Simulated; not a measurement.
# NiF2, PBE: a self-consistent calculation at fixed positions

Program: an electronic-structure code (development build), plane waves with its own PAW datasets. The cell is a known structure type with other elements put in, at an estimated volume. It was generated, and needn't be a real material.

## Input

Lengths are in Å, energies in eV and positions fractional. Keys for the starting density, mixing and convergence are left out.

```yaml
crystal:
  lattice:
    - [2.91777118, 0.0, 0.0]
    - [-1.45888559, 2.52686468, 0.0]
    - [0.0, 0.0, 4.14108587]
  atoms:
    - { symbol: Ni, position: [0.0, 0.0, 0.0], spin: 2, spin_axis: [1.0, 0.0, 0.0] }
    - { symbol: F, position: [0.33333, 0.66667, 0.2492] }
    - { symbol: F, position: [0.66667, 0.33333, 0.7508] }
kpoints:
  mp_grid: { grid: [7, 7, 4], shift: [0.0, 0.0, 0.5] }
magnetization:
  noncollinear: true
  spin_orbit: false
  spin_spiral: { q: [0.0, 0.0, 0.0] }
scf:
  occupations: { method: fermi_dirac, width: 0.0107 }
hamiltonian:
  pseudopotentials: { kind: paw }
  xc: pbe
basis:
  ecutwfc: 420
```

## Result

- Free energy: -7455.5200 eV per cell, -2485.1733 eV per atom (its zero depends on the PAW datasets)
- Energy extrapolated to zero smearing: -7455.5200 eV per cell
- Valence electrons: 32
- k-points at the start of the run: 24
- Spin: spinor wavefunctions

Electrons near each atom are the smooth valence density's integral over a sphere (radii in Å: Ni 1.38, F 0.96). The spheres may overlap, only waves up to 11 Å⁻¹ are summed, and the values aren't ionic charges. The spin moments are the program's own, under a smooth weight round each atom that overlaps its neighbours', so an atom can show some of a neighbour's spin and they needn't add up to the total. Each is in the spiral's frame at its atom.

| Atom | Electrons | Spin moment (x, y, z), μB |
|---|---|---|
| Ni 1 | 17.98 | 1.65, 0.00, 0.00 |
| F 2 | 6.73 | 0.33, 0.00, 0.00 |
| F 3 | 6.73 | 0.33, 0.00, 0.00 |

Long-wave Fourier components of the smooth valence density, as its integral over the cell times exp(-iG·r), in electrons:

| h k l | d, Å | Re | Im |
|---|---|---|---|
| 0 0 1 | 4.141 | 15.2 | 0.00 |
| 1 0 0 | 2.527 | 7.42 | 0.00 |
| 1 -1 0 | 2.527 | 7.42 | 0.00 |
| 0 1 0 | 2.527 | 7.42 | 0.00 |
| 1 0 1 | 2.157 | 3.68 | 0.00 |
| 1 0 -1 | 2.157 | 18.6 | 0.00 |
| 1 -1 1 | 2.157 | 18.6 | 0.00 |
| 1 -1 -1 | 2.157 | 3.68 | 0.00 |
| 0 1 1 | 2.157 | 18.6 | 0.00 |
| 0 1 -1 | 2.157 | 3.68 | 0.00 |
| 0 0 2 | 2.071 | 2.62 | 0.00 |
| 0 1 2 | 1.601 | 11.5 | 0.00 |
| 0 1 -2 | 1.601 | 11.4 | 0.00 |
| 1 0 2 | 1.601 | 11.4 | 0.00 |

This state isn't known to be the ground state.
